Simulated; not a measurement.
# Co8B2Pr2, r2SCAN: a self-consistent calculation at fixed positions

Program: an electronic-structure code (development build), plane waves with its own PAW datasets. The cell is a slab in vacuum. It was generated, and needn't be a real material.

## Input

Lengths are in Å, energies in eV and positions fractional. Keys for the starting density, mixing and convergence are left out.

```yaml
crystal:
  lattice:
    - [8.592583, 0.0, 0.0]
    - [-1.695304, -4.616559, 0.0]
    - [0.0, 0.0, 19.94102576]
  atoms:
    - { symbol: Co, position: [0.774859, 0.930311, 0.5480853] }
    - { symbol: Co, position: [0.884466, 0.47149, 0.4866736] }
    - { symbol: B, position: [0.41861, 0.736035, 0.46421923] }
    - { symbol: B, position: [0.237597, 0.653241, 0.57317902] }
    - { symbol: Co, position: [0.040833, 0.334042, 0.56784892] }
    - { symbol: Co, position: [0.160033, 0.631648, 0.47637077] }
    - { symbol: Co, position: [0.02166, 0.776365, 0.57374309] }
    - { symbol: Co, position: [0.62261, 0.60544, 0.46885153] }
    - { symbol: Co, position: [0.47739, 0.7545, 0.55510703] }
    - { symbol: Co, position: [0.612577, 0.098788, 0.47052916] }
    - { symbol: Pr, position: [0.974654, 0.016192, 0.42625691] }
    - { symbol: Pr, position: [0.332371, 0.222141, 0.52424294] }
kpoints:
  mp_grid: { grid: [3, 4, 1], shift: [0.0, 0.0, 0.0] }
magnetization:
  spin_polarized: false
scf:
  occupations: { method: fermi_dirac }
  lower_state_search: standard
hamiltonian:
  pseudopotentials: { kind: paw }
  xc: r2scan
efield:
  axis: 3
  dipole_correction: true
basis:
  ecutwfc: 500
```

## Result

- Free energy: -55248.5948 eV per cell, -4604.0496 eV per atom (its zero depends on the PAW datasets)
- Energy extrapolated to zero smearing: -55248.0771 eV per cell
- Valence electrons: 168
- k-points at the start of the run: 7
- Spin: not polarised

Electrons near each atom are the smooth valence density's integral over a sphere (radii in Å: Co 1.39, B 1.15, Pr 1.40). The spheres may overlap, only waves up to 11 Å⁻¹ are summed, and the values aren't ionic charges.

| Atom | Electrons |
|---|---|
| Co 1 | 16.58 |
| Co 2 | 16.85 |
| B 3 | 2.99 |
| B 4 | 3.03 |
| Co 5 | 17.05 |
| Co 6 | 17.06 |
| Co 7 | 16.72 |
| Co 8 | 16.84 |
| Co 9 | 17.23 |
| Co 10 | 16.84 |
| Pr 11 | 10.42 |
| Pr 12 | 10.55 |

Long-wave Fourier components of the smooth valence density, as its integral over the cell times exp(-iG·r), in electrons:

| h k l | d, Å | Re | Im |
|---|---|---|---|
| 0 0 1 | 19.941 | -158 | 11.9 |
| 0 0 2 | 9.970 | 132 | -20.7 |
| 1 0 0 | 8.066 | 18.3 | 14.2 |
| 1 0 1 | 7.477 | -10.4 | -8.01 |
| 1 0 -1 | 7.477 | -20.0 | -20.5 |
| 0 0 3 | 6.647 | -95.9 | 24.0 |
| 1 0 2 | 6.271 | -1.48 | 2.98 |
| 1 0 -2 | 6.271 | 15.6 | 25.4 |
| 1 0 3 | 5.130 | 13.9 | 0.18 |
| 1 0 -3 | 5.130 | -6.97 | -27.6 |
| 0 0 4 | 4.985 | 56.7 | -20.7 |
| 1 -1 0 | 4.779 | -12.9 | 20.9 |
| 1 -1 1 | 4.648 | 6.86 | -19.3 |
| 1 -1 -1 | 4.648 | 19.8 | -19.3 |

This state isn't known to be the ground state.
